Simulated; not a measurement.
# S8Y4K2Cd2, r2SCAN: a self-consistent calculation at fixed positions

Program: an electronic-structure code (development build), plane waves with its own PAW datasets. The cell is a slab in vacuum. It was generated, and needn't be a real material.

## Input

Lengths are in Å, energies in eV and positions fractional. Keys for the starting density, mixing and convergence are left out.

```yaml
crystal:
  lattice:
    - [7.167397, 0.0, 0.0]
    - [1.55546, 14.329924, 0.0]
    - [0.0, 0.0, 14.46659]
  atoms:
    - { symbol: S, position: [0.473662, 0.398905, 0.034179] }
    - { symbol: S, position: [0.548065, 0.89698, 0.028541] }
    - { symbol: S, position: [0.578147, 0.630188, 0.103054] }
    - { symbol: S, position: [0.526473, 0.134383, 0.103732] }
    - { symbol: "Y", position: [0.377774, 0.985251, 0.172163] }
    - { symbol: "Y", position: [0.805609, 0.466756, 0.112235] }
    - { symbol: "Y", position: [0.842799, 0.13112, 0.198973] }
    - { symbol: "Y", position: [0.2717, 0.559694, 0.016117] }
    - { symbol: S, position: [0.030911, 0.016945, 0.064666] }
    - { symbol: S, position: [0.102669, 0.554721, 0.193376] }
    - { symbol: K, position: [0.864284, 0.785978, 0.155067] }
    - { symbol: K, position: [0.353155, 0.314895, 0.234699] }
    - { symbol: S, position: [0.25358, 0.815123, 0.243037] }
    - { symbol: S, position: [0.950109, 0.287534, 0.154734] }
    - { symbol: Cd, position: [0.384891, 0.773022, 0.086586] }
    - { symbol: Cd, position: [0.724307, 0.262741, 0.048466] }
kpoints:
  mp_grid: { grid: [3, 2, 1], shift: [0.5, 0.0, 0.0] }
magnetization:
  spin_polarized: false
scf:
  occupations: { method: cold, width: 0.1025 }
  lower_state_search: "off"
hamiltonian:
  pseudopotentials: { kind: paw }
  xc: r2scan
basis:
  ecutwfc: 500
```

## Result

- Free energy: -42320.1271 eV per cell, -2645.0079 eV per atom (its zero depends on the PAW datasets)
- Energy extrapolated to zero smearing: -42320.1203 eV per cell
- Valence electrons: 150
- k-points at the start of the run: 4
- Spin: not polarised

Electrons near each atom are the smooth valence density's integral over a sphere (radii in Å: S 1.32, Y 1.40, K 1.40, Cd 1.40). The spheres may overlap, only waves up to 11 Å⁻¹ are summed, and the values aren't ionic charges.

| Atom | Electrons |
|---|---|
| S 1 | 5.34 |
| S 2 | 5.29 |
| S 3 | 5.37 |
| S 4 | 5.32 |
| Y 5 | 8.74 |
| Y 6 | 8.70 |
| Y 7 | 8.84 |
| Y 8 | 8.70 |
| S 9 | 5.13 |
| S 10 | 5.17 |
| K 11 | 7.81 |
| K 12 | 7.80 |
| S 13 | 5.22 |
| S 14 | 5.50 |
| Cd 15 | 18.90 |
| Cd 16 | 18.86 |

Long-wave Fourier components of the smooth valence density, as its integral over the cell times exp(-iG·r), in electrons:

| h k l | d, Å | Re | Im |
|---|---|---|---|
| 0 0 1 | 14.467 | 99.7 | -86.6 |
| 0 1 0 | 14.330 | -1.33 | -3.37 |
| 0 1 1 | 10.181 | -6.83 | -6.01 |
| 0 1 -1 | 10.181 | -3.86 | 4.07 |
| 0 0 2 | 7.233 | 16.3 | -87.3 |
| 0 2 0 | 7.165 | -21.5 | 8.88 |
| 1 0 0 | 7.125 | -21.7 | 2.46 |
| 1 1 0 | 6.674 | 30.3 | -10.8 |
| 0 1 2 | 6.457 | -8.09 | -1.74 |
| 0 1 -2 | 6.457 | -13.6 | 2.89 |
| 0 2 1 | 6.421 | -9.67 | 19.1 |
| 0 2 -1 | 6.421 | -18.2 | -8.48 |
| 1 0 1 | 6.392 | -22.5 | 13.8 |
| 1 0 -1 | 6.392 | -19.4 | 3.23 |

This state isn't known to be the ground state.
